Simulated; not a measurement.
# Ba2Br2F2, a composed functional: a self-consistent calculation at fixed positions

Program: an electronic-structure code (development build), plane waves with its own PAW datasets. The cell is strained, with displaced atoms. It was generated, and needn't be a real material.

## Input

Lengths are in Å, energies in eV and positions fractional. Keys for the starting density, mixing and convergence are left out.

```yaml
crystal:
  lattice:
    - [4.404148, -0.086198, -0.093203]
    - [-0.086198, 4.554626, -0.071313]
    - [-0.153843, -0.11771, 7.531427]
  atoms:
    - { symbol: Ba, position: [0.254833, 0.252764, 0.198904] }
    - { symbol: Ba, position: [0.72996, 0.781931, 0.81701] }
    - { symbol: Br, position: [0.269812, 0.290082, 0.670756] }
    - { symbol: Br, position: [0.776584, 0.73091, 0.370054] }
    - { symbol: F, position: [0.752312, 0.24544, 0.011828] }
    - { symbol: F, position: [0.249063, 0.762361, 0.003858] }
kpoints:
  mp_grid: { grid: [4, 4, 3], shift: [0.0, 0.5, 0.0] }
magnetization:
  spin_polarized: false
scf:
  occupations: { method: fermi_dirac, width: 0.018 }
  lower_state_search: "off"
hamiltonian:
  pseudopotentials: { kind: paw }
  xc: { exchange: r2scan, correlation: pbesol }
total_charge: 1
basis:
  ecutwfc: 500
```

## Result

- Free energy: -19188.7417 eV per cell, -3198.1236 eV per atom (its zero depends on the PAW datasets)
- Energy extrapolated to zero smearing: -19188.7354 eV per cell
- Valence electrons: 47
- k-points at the start of the run: 24
- Spin: not polarised

Electrons near each atom are the smooth valence density's integral over a sphere (radii in Å: Ba 1.40, Br 1.40, F 0.96). The spheres may overlap, only waves up to 11 Å⁻¹ are summed, and the values aren't ionic charges.

| Atom | Electrons |
|---|---|
| Ba 1 | 7.29 |
| Ba 2 | 7.31 |
| Br 3 | 5.95 |
| Br 4 | 5.95 |
| F 5 | 6.73 |
| F 6 | 6.73 |

Long-wave Fourier components of the smooth valence density, as its integral over the cell times exp(-iG·r), in electrons:

| h k l | d, Å | Re | Im |
|---|---|---|---|
| 0 0 1 | 7.524 | 12.4 | -0.04 |
| 0 1 0 | 4.550 | -0.02 | 0.01 |
| 1 0 0 | 4.399 | -0.57 | -0.05 |
| 0 1 -1 | 3.951 | 5.02 | -0.92 |
| 1 0 -1 | 3.870 | 2.03 | 0.99 |
| 0 1 1 | 3.839 | -1.18 | -0.03 |
| 0 0 2 | 3.762 | 2.70 | 0.12 |
| 1 0 1 | 3.729 | -2.64 | -1.72 |
| 1 -1 0 | 3.227 | 2.31 | 0.45 |
| 1 1 0 | 3.102 | -1.75 | 1.37 |
| 1 -1 -1 | 2.974 | -9.90 | -0.17 |
| 1 -1 1 | 2.957 | -13.7 | 1.31 |
| 0 1 -2 | 2.947 | 10.6 | 1.09 |
| 1 1 -1 | 2.922 | 12.5 | -0.07 |

This state isn't known to be the ground state.
